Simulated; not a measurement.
# Sn2Y2Pt2, r2SCAN: a self-consistent calculation at fixed positions

Program: an electronic-structure code (development build), plane waves with its own PAW datasets. The cell is a known structure type with other elements put in, at an estimated volume. It was generated, and needn't be a real material.

## Input

Lengths are in Å, energies in eV and positions fractional. Keys for the starting density, mixing and convergence are left out.

```yaml
crystal:
  lattice:
    - [2.30321, 3.989277, 0.0]
    - [-2.30321, 3.989277, 0.0]
    - [0.0, 0.0, 7.326351]
  atoms:
    - { symbol: Sn, position: [0.6667, 0.6666, 0.47249] }
    - { symbol: Sn, position: [0.3334, 0.3333, 0.97249] }
    - { symbol: "Y", position: [0.0, 0.0, 0.2498] }
    - { symbol: "Y", position: [0.0, 0.0, 0.7498] }
    - { symbol: Pt, position: [0.6667, 0.6666, 0.07] }
    - { symbol: Pt, position: [0.3334, 0.3333, 0.57] }
kpoints:
  mp_grid: { grid: [5, 5, 3], shift: [0.0, 0.0, 0.0] }
magnetization:
  spin_polarized: false
scf:
  occupations: { method: fermi_dirac, width: 0.0298 }
  lower_state_search: "off"
hamiltonian:
  pseudopotentials: { kind: paw }
  xc: r2scan
basis:
  ecutwfc: 500
```

## Result

- Free energy: -44877.0434 eV per cell, -7479.5072 eV per atom (its zero depends on the PAW datasets)
- Energy extrapolated to zero smearing: -44877.0396 eV per cell
- Valence electrons: 86
- k-points at the start of the run: 24
- Spin: not polarised

Electrons near each atom are the smooth valence density's integral over a sphere (radii in Å: Sn 1.40, Y 1.40, Pt 1.40). The spheres may overlap, only waves up to 11 Å⁻¹ are summed, and the values aren't ionic charges.

| Atom | Electrons |
|---|---|
| Sn 1 | 12.42 |
| Sn 2 | 12.42 |
| Y 3 | 8.85 |
| Y 4 | 8.85 |
| Pt 5 | 17.07 |
| Pt 6 | 17.07 |

Long-wave Fourier components of the smooth valence density, as the integral over the cell of the density times exp(-iG·r), in electrons:

| h k l | d, Å | Re | Im |
|---|---|---|---|
| 1 1 0 | 3.989 | -9.81 | 0.00 |
| 0 1 0 | 3.989 | -9.82 | -0.01 |
| 1 0 0 | 3.989 | -9.82 | 0.01 |
| 0 0 2 | 3.663 | 21.4 | -13.4 |
| 1 1 1 | 3.504 | -11.9 | -3.69 |
| 1 1 -1 | 3.504 | 11.9 | -3.69 |
| 0 1 1 | 3.504 | 11.9 | 3.69 |
| 0 1 -1 | 3.504 | -11.9 | 3.69 |
| 1 0 1 | 3.504 | 11.9 | 3.69 |
| 1 0 -1 | 3.504 | -11.9 | 3.69 |
| 1 1 2 | 2.698 | -22.3 | 4.93 |
| 1 1 -2 | 2.698 | -22.3 | -4.93 |
| 0 1 2 | 2.698 | -22.3 | 4.93 |
| 0 1 -2 | 2.698 | -22.3 | -4.94 |

This state isn't known to be the ground state.
